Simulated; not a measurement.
# Li3PrBi2, r2SCAN: a self-consistent calculation at fixed positions

Program: an electronic-structure code (development build), plane waves with its own PAW datasets. The cell is disordered. It was generated, and needn't be a real material.

## Input

Lengths are in Å, energies in eV and positions fractional. Keys for the starting density, mixing and convergence are left out.

```yaml
crystal:
  lattice:
    - [5.537027, 0.282357, 0.722195]
    - [0.690974, 5.720105, -0.542951]
    - [0.517883, -1.127043, 5.250711]
  atoms:
    - { symbol: Li, position: [0.243532, 0.818962, 0.437682] }
    - { symbol: Li, position: [0.060302, 0.679282, 0.869832] }
    - { symbol: Li, position: [0.717833, 0.521456, 0.284739] }
    - { symbol: Pr, position: [0.66931, 0.110795, 0.574807] }
    - { symbol: Bi, position: [0.294712, 0.252823, 0.204183] }
    - { symbol: Bi, position: [0.546947, 0.71828, 0.905526] }
kpoints:
  mp_grid: { grid: [4, 4, 4], shift: [0.0, 0.5, 0.0] }
magnetization:
  spin_polarized: false
scf:
  occupations: { method: fermi_dirac }
  lower_state_search: standard
hamiltonian:
  pseudopotentials: { kind: paw }
  xc: r2scan
basis:
  ecutwfc: 500
```

## Result

- Free energy: -32386.4685 eV per cell, -5397.7448 eV per atom (its zero depends on the PAW datasets)
- Energy extrapolated to zero smearing: -32386.2553 eV per cell
- Valence electrons: 52
- k-points at the start of the run: 32
- Spin: not polarised

Electrons near each atom are the smooth valence density's integral over a sphere (radii in Å: Li 1.40, Pr 1.40, Bi 1.40). The spheres may overlap, only waves up to 11 Å⁻¹ are summed, and the values aren't ionic charges.

| Atom | Electrons |
|---|---|
| Li 1 | 2.61 |
| Li 2 | 2.53 |
| Li 3 | 2.59 |
| Pr 4 | 10.39 |
| Bi 5 | 12.92 |
| Bi 6 | 13.02 |

Long-wave Fourier components of the smooth valence density, as its integral over the cell times exp(-iG·r), in electrons:

| h k l | d, Å | Re | Im |
|---|---|---|---|
| 0 1 0 | 5.395 | 2.24 | -1.61 |
| 1 0 0 | 5.319 | -17.6 | -0.69 |
| 0 0 1 | 4.978 | 3.73 | -2.01 |
| 0 1 -1 | 4.468 | 5.86 | 7.05 |
| 1 1 0 | 4.319 | -7.88 | -0.29 |
| 1 0 1 | 4.250 | -17.4 | -8.51 |
| 1 -1 1 | 3.509 | 3.15 | -5.72 |
| 1 -1 0 | 3.414 | 4.46 | 3.86 |
| 1 1 -1 | 3.339 | -6.83 | -17.0 |
| 1 0 -1 | 3.227 | 6.59 | -2.11 |
| 1 1 1 | 3.191 | -4.74 | -2.40 |
| 0 1 1 | 3.173 | -17.7 | 9.63 |
| 0 2 -1 | 2.789 | -13.6 | -1.53 |
| 0 2 0 | 2.698 | -13.2 | -7.73 |

This state isn't known to be the ground state.
